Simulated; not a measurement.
# Zn2As2Na2O10, PBE: a self-consistent calculation at fixed positions

Program: an electronic-structure code (development build), plane waves with its own PAW datasets. The cell is a slab in vacuum. It was generated, and needn't be a real material.

## Input

Lengths are in Å, energies in eV and positions fractional. Keys for the starting density, mixing and convergence are left out.

```yaml
crystal:
  lattice:
    - [6.422163, 0.0, 0.0]
    - [-2.889578, -10.968321, 0.0]
    - [0.0, 0.0, 19.98610679]
  atoms:
    - { symbol: Zn, position: [0.658995, 0.843876, 0.44360899] }
    - { symbol: Zn, position: [0.045348, 0.502662, 0.5642794] }
    - { symbol: As, position: [0.06278, 0.806448, 0.54849532] }
    - { symbol: As, position: [0.548941, 0.31038, 0.54984576] }
    - { symbol: Na, position: [0.209194, 0.634783, 0.40058563] }
    - { symbol: Na, position: [0.692743, 0.158147, 0.41992597] }
    - { symbol: O, position: [0.476342, 0.158982, 0.6093552] }
    - { symbol: O, position: [0.982501, 0.654047, 0.61239369] }
    - { symbol: O, position: [0.803887, 0.020723, 0.4125091] }
    - { symbol: O, position: [0.040533, 0.606485, 0.47767919] }
    - { symbol: O, position: [0.936809, 0.824315, 0.48042552] }
    - { symbol: O, position: [0.722087, 0.43445, 0.56324303] }
    - { symbol: O, position: [0.554611, 0.655553, 0.4550504] }
    - { symbol: O, position: [0.331946, 0.072658, 0.39416455] }
    - { symbol: O, position: [0.41357, 0.842673, 0.38760631] }
    - { symbol: O, position: [0.353472, 0.601654, 0.57309297] }
kpoints:
  mp_grid: { grid: [3, 2, 1], shift: [0.5, 0.5, 0.0] }
magnetization:
  spin_polarized: false
scf:
  occupations: { method: fermi_dirac }
hamiltonian:
  pseudopotentials: { kind: paw }
  xc: pbe
basis:
  ecutwfc: 420
```

## Result

- Free energy: -24967.4344 eV per cell, -1560.4647 eV per atom (its zero depends on the PAW datasets)
- Energy extrapolated to zero smearing: -24966.9171 eV per cell
- Valence electrons: 132
- k-points at the start of the run: 3
- Spin: not polarised

Electrons near each atom are the smooth valence density's integral over a sphere (radii in Å: Zn 1.40, As 1.40, Na 1.40, O 0.95). The spheres may overlap, only waves up to 11 Å⁻¹ are summed, and the values aren't ionic charges.

| Atom | Electrons |
|---|---|
| Zn 1 | 11.43 |
| Zn 2 | 11.28 |
| As 3 | 14.51 |
| As 4 | 14.87 |
| Na 5 | 8.67 |
| Na 6 | 8.62 |
| O 7 | 5.31 |
| O 8 | 5.37 |
| O 9 | 5.38 |
| O 10 | 5.41 |
| O 11 | 5.75 |
| O 12 | 5.80 |
| O 13 | 5.27 |
| O 14 | 5.16 |
| O 15 | 5.31 |
| O 16 | 5.23 |

Long-wave Fourier components of the smooth valence density, as its integral over the cell times exp(-iG·r), in electrons:

| h k l | d, Å | Re | Im |
|---|---|---|---|
| 0 0 1 | 19.986 | -117 | -1.12 |
| 0 1 0 | 10.968 | -7.31 | 25.8 |
| 0 0 2 | 9.993 | 78.0 | 0.62 |
| 0 1 1 | 9.616 | 14.7 | -41.1 |
| 0 1 -1 | 9.616 | 1.33 | -6.17 |
| 0 1 2 | 7.387 | -20.8 | 47.7 |
| 0 1 -2 | 7.387 | 2.13 | -11.4 |
| 0 0 3 | 6.662 | -29.2 | 2.27 |
| 1 0 0 | 6.210 | -1.81 | 5.52 |
| 1 -1 0 | 6.113 | -27.3 | -18.8 |
| 1 0 1 | 5.931 | 2.23 | 1.31 |
| 1 0 -1 | 5.931 | -1.80 | -14.7 |
| 1 -1 1 | 5.846 | 42.5 | 17.7 |
| 1 -1 -1 | 5.846 | 1.74 | 16.5 |

This state isn't known to be the ground state.
